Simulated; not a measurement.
# Be4AsLi, BLYP: a self-consistent calculation at fixed positions

Program: an electronic-structure code (development build), plane waves with its own PAW datasets. The system is an isolated atom, molecule or cluster in a periodic box.

## Input

Lengths are in Å, energies in eV and positions fractional. Keys for the starting density, mixing and convergence are left out.

```yaml
crystal:
  lattice:
    - [14.585539, 0.0, 0.0]
    - [0.0, 14.999703, 0.0]
    - [0.0, 0.0, 13.433519]
  atoms:
    - { symbol: Be, position: [0.377567744, 0.516831692, 0.412630571] }
    - { symbol: As, position: [0.518160684, 0.485307519, 0.466640667] }
    - { symbol: Li, position: [0.622432256, 0.367142524, 0.409946853] }
    - { symbol: Be, position: [0.415175341, 0.472712092, 0.576062331] }
    - { symbol: Be, position: [0.552906642, 0.576342597, 0.590053147] }
    - { symbol: Be, position: [0.518944571, 0.632857476, 0.413190849] }
kpoints:
  mp_grid: { grid: [1, 1, 1], shift: [0.0, 0.0, 0.0] }
magnetization:
  spin_polarized: false
scf:
  occupations: { method: fermi_dirac }
  lower_state_search: "off"
hamiltonian:
  pseudopotentials: { kind: paw }
  xc: blyp
basis:
  ecutwfc: 420
```

## Result

- Free energy: -5432.9188 eV per cell, -905.4865 eV per atom (its zero depends on the PAW datasets)
- Energy extrapolated to zero smearing: -5432.6861 eV per cell
- Valence electrons: 26
- k-points at the start of the run: 1
- Spin: not polarised

Electrons near each atom are the smooth valence density's integral over a sphere (radii in Å: Be 1.31, As 1.40, Li 1.40). The spheres may overlap, only waves up to 11 Å⁻¹ are summed, and the values aren't ionic charges.

| Atom | Electrons |
|---|---|
| Be 1 | 1.41 |
| As 2 | 14.39 |
| Li 3 | 2.33 |
| Be 4 | 1.54 |
| Be 5 | 1.40 |
| Be 6 | 1.30 |

Long-wave Fourier components of the smooth valence density, as its integral over the cell times exp(-iG·r), in electrons:

| h k l | d, Å | Re | Im |
|---|---|---|---|
| 0 1 0 | 15.000 | -23.3 | -0.83 |
| 1 0 0 | 14.585 | -23.3 | 1.85 |
| 0 0 1 | 13.434 | -23.1 | -4.43 |
| 1 1 0 | 10.457 | 21.9 | -0.69 |
| 1 -1 0 | 10.457 | 20.2 | -1.77 |
| 0 1 1 | 10.007 | 20.2 | 4.76 |
| 0 1 -1 | 10.007 | 21.6 | -2.71 |
| 1 0 1 | 9.881 | 21.7 | 2.10 |
| 1 0 -1 | 9.881 | 20.2 | -5.66 |
| 1 1 1 | 8.252 | -19.8 | -3.66 |
| 1 1 -1 | 8.252 | -19.8 | 4.67 |
| 1 -1 1 | 8.252 | -19.4 | -0.47 |
| 1 -1 -1 | 8.252 | -17.3 | 4.49 |
| 0 2 0 | 7.500 | 17.4 | 2.21 |

This state isn't known to be the ground state.
